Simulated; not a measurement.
# Ga4Cl4Te4, PBE: a self-consistent calculation at fixed positions

Program: an electronic-structure code (development build), plane waves with its own PAW datasets. The cell is a crystal's, with a point defect. It was generated, and needn't be a real material.

## Input

Lengths are in Å, energies in eV and positions fractional. Keys for the starting density, mixing and convergence are left out.

```yaml
crystal:
  lattice:
    - [5.932406, 0.02295, 0.007625]
    - [0.056733, 14.786215, -0.040461]
    - [0.005319, -0.011417, 4.141912]
  atoms:
    - { symbol: Ga, position: [0.041228, 0.294998, 0.989352] }
    - { symbol: Ga, position: [0.968379, 0.690063, 0.012437] }
    - { symbol: Ga, position: [0.535085, 0.188104, 0.503429] }
    - { symbol: Cl, position: [0.472906, 0.818026, 0.445864] }
    - { symbol: Cl, position: [0.267021, 0.423372, 0.952987] }
    - { symbol: Cl, position: [0.73073, 0.555931, 0.008708] }
    - { symbol: Cl, position: [0.789966, 0.073483, 0.502796] }
    - { symbol: Ga, position: [0.256697, 0.930793, 0.441982] }
    - { symbol: Te, position: [0.237363, 0.180941, 0.93788] }
    - { symbol: Te, position: [0.74184, 0.841688, 0.058069] }
    - { symbol: Te, position: [0.735312, 0.323323, 0.494799] }
    - { symbol: Te, position: [0.25395, 0.670733, 0.521973] }
kpoints:
  mp_grid: { grid: [3, 2, 4], shift: [0.0, 0.0, 0.5] }
magnetization:
  spin_polarized: false
scf:
  occupations: { method: fermi_dirac }
  lower_state_search: "off"
hamiltonian:
  pseudopotentials: { kind: paw }
  xc: pbe
basis:
  ecutwfc: 420
```

## Result

- Free energy: -47369.2840 eV per cell, -3947.4403 eV per atom (its zero depends on the PAW datasets)
- Energy extrapolated to zero smearing: -47369.2586 eV per cell
- Valence electrons: 144
- k-points at the start of the run: 12
- Spin: not polarised

Electrons near each atom are the smooth valence density's integral over a sphere (radii in Å: Ga 1.40, Cl 1.28, Te 1.40). The spheres may overlap, only waves up to 11 Å⁻¹ are summed, and the values aren't ionic charges.

| Atom | Electrons |
|---|---|
| Ga 1 | 12.54 |
| Ga 2 | 11.91 |
| Ga 3 | 12.25 |
| Cl 4 | 6.52 |
| Cl 5 | 6.15 |
| Cl 6 | 6.14 |
| Cl 7 | 6.19 |
| Ga 8 | 11.89 |
| Te 9 | 14.54 |
| Te 10 | 14.20 |
| Te 11 | 14.17 |
| Te 12 | 14.09 |

Long-wave Fourier components of the smooth valence density, as its integral over the cell times exp(-iG·r), in electrons:

| h k l | d, Å | Re | Im |
|---|---|---|---|
| 0 1 0 | 14.786 | 5.17 | -5.78 |
| 0 2 0 | 7.393 | -43.0 | 1.21 |
| 1 0 0 | 5.932 | 4.07 | -4.90 |
| 1 1 0 | 5.520 | -9.44 | 0.64 |
| 1 -1 0 | 5.491 | -11.9 | -6.45 |
| 0 3 0 | 4.929 | 3.80 | 16.8 |
| 1 2 0 | 4.644 | -21.3 | -2.43 |
| 1 -2 0 | 4.609 | 10.2 | 0.61 |
| 0 0 1 | 4.142 | -0.66 | -2.43 |
| 0 1 -1 | 3.994 | -23.9 | 8.13 |
| 0 1 1 | 3.983 | -1.82 | -3.23 |
| 1 3 0 | 3.805 | 33.3 | -7.50 |
| 1 -3 0 | 3.777 | 23.0 | -3.49 |
| 0 4 0 | 3.696 | -15.6 | 13.9 |

This state isn't known to be the ground state.
